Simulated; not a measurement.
# BaHo2NiO5, r2SCAN: a self-consistent calculation at fixed positions

Program: an electronic-structure code (development build), plane waves with its own PAW datasets. The cell matches entry 2002379 of the Crystallography Open Database, at 0.981 times its volume per atom.

## Input

Lengths are in Å, energies in eV and positions fractional. Keys for the starting density, mixing and convergence are left out.

```yaml
crystal:
  lattice:
    - [-1.87029025, 2.8608063, 5.63660619]
    - [1.87029025, -2.8608063, 5.63660619]
    - [1.87029025, 2.8608063, -5.63660619]
  atoms:
    - { symbol: Ba, position: [0.0, 0.0, 0.0], spin: 0.0 }
    - { symbol: Ho, position: [0.7032, 0.2032, 0.5], spin: 4.0 }
    - { symbol: Ho, position: [0.2968, 0.7968, 0.5], spin: 4.0 }
    - { symbol: Ni, position: [0.5, 0.5, 0.0], spin: 2.0 }
    - { symbol: O, position: [0.112, 0.352, 0.76], spin: 0.0 }
    - { symbol: O, position: [0.592, 0.352, 0.24], spin: 0.0 }
    - { symbol: O, position: [0.888, 0.648, 0.24], spin: 0.0 }
    - { symbol: O, position: [0.408, 0.648, 0.76], spin: 0.0 }
    - { symbol: O, position: [0.5, 0.0, 0.5], spin: 0.0 }
kpoints:
  mp_grid: { grid: [4, 5, 6], shift: [0.0, 0.0, 0.5] }
magnetization:
  spin_polarized: true
scf:
  occupations: { method: fermi_dirac }
hamiltonian:
  pseudopotentials: { kind: paw }
  xc: r2scan
basis:
  ecutwfc: 500
```

## Result

- Free energy: -37330.7536 eV per cell, -4147.8615 eV per atom (its zero depends on the PAW datasets)
- Energy extrapolated to zero smearing: -37330.7530 eV per cell
- Valence electrons: 100
- k-points at the start of the run: 60 (the crystal's symmetry wasn't imposed)
- Spin: collinear
- Total spin moment of the cell: about 10.0 μB

Electrons near each atom are the smooth valence density's integral over a sphere (radii in Å: Ba 1.40, Ho 1.40, Ni 1.38, O 0.95). The spheres may overlap, only waves up to 11 Å⁻¹ are summed, and the values aren't ionic charges. The spin moments are the program's own, from other spheres that don't overlap.

| Atom | Electrons | Spin moment, μB |
|---|---|---|
| Ba 1 | 7.37 | 0.00 |
| Ho 2 | 18.96 | 3.93 |
| Ho 3 | 18.96 | 3.93 |
| Ni 4 | 18.08 | 1.58 |
| O 5 | 5.72 | 0.07 |
| O 6 | 5.72 | 0.07 |
| O 7 | 5.72 | 0.07 |
| O 8 | 5.72 | 0.07 |
| O 9 | 5.87 | 0.09 |

Long-wave Fourier components of the smooth valence density, as its integral over the cell times exp(-iG·r), in electrons:

| h k l | d, Å | Re | Im |
|---|---|---|---|
| 1 1 -1 | 5.637 | -7.25 | 0.00 |
| 0 1 -1 | 5.102 | -26.0 | 0.00 |
| 1 0 0 | 5.102 | -26.0 | 0.00 |
| 0 1 0 | 3.550 | -8.32 | 0.00 |
| 1 0 -1 | 3.550 | -8.32 | 0.00 |
| 1 2 -2 | 3.141 | 7.82 | 0.00 |
| 2 1 -1 | 3.141 | 7.82 | 0.00 |
| 0 0 1 | 3.131 | -13.9 | 0.00 |
| 1 -1 0 | 3.131 | -13.9 | 0.00 |
| 1 -1 1 | 2.861 | 29.1 | 0.00 |
| 2 2 -2 | 2.818 | 15.7 | 0.00 |
| 0 2 -1 | 2.737 | 32.1 | 0.00 |
| 1 1 0 | 2.737 | 32.1 | 0.00 |
| 1 1 -2 | 2.737 | 32.1 | 0.00 |

This state isn't known to be the ground state. An open f shell has many self-consistent states, and a run often ends in a higher one.
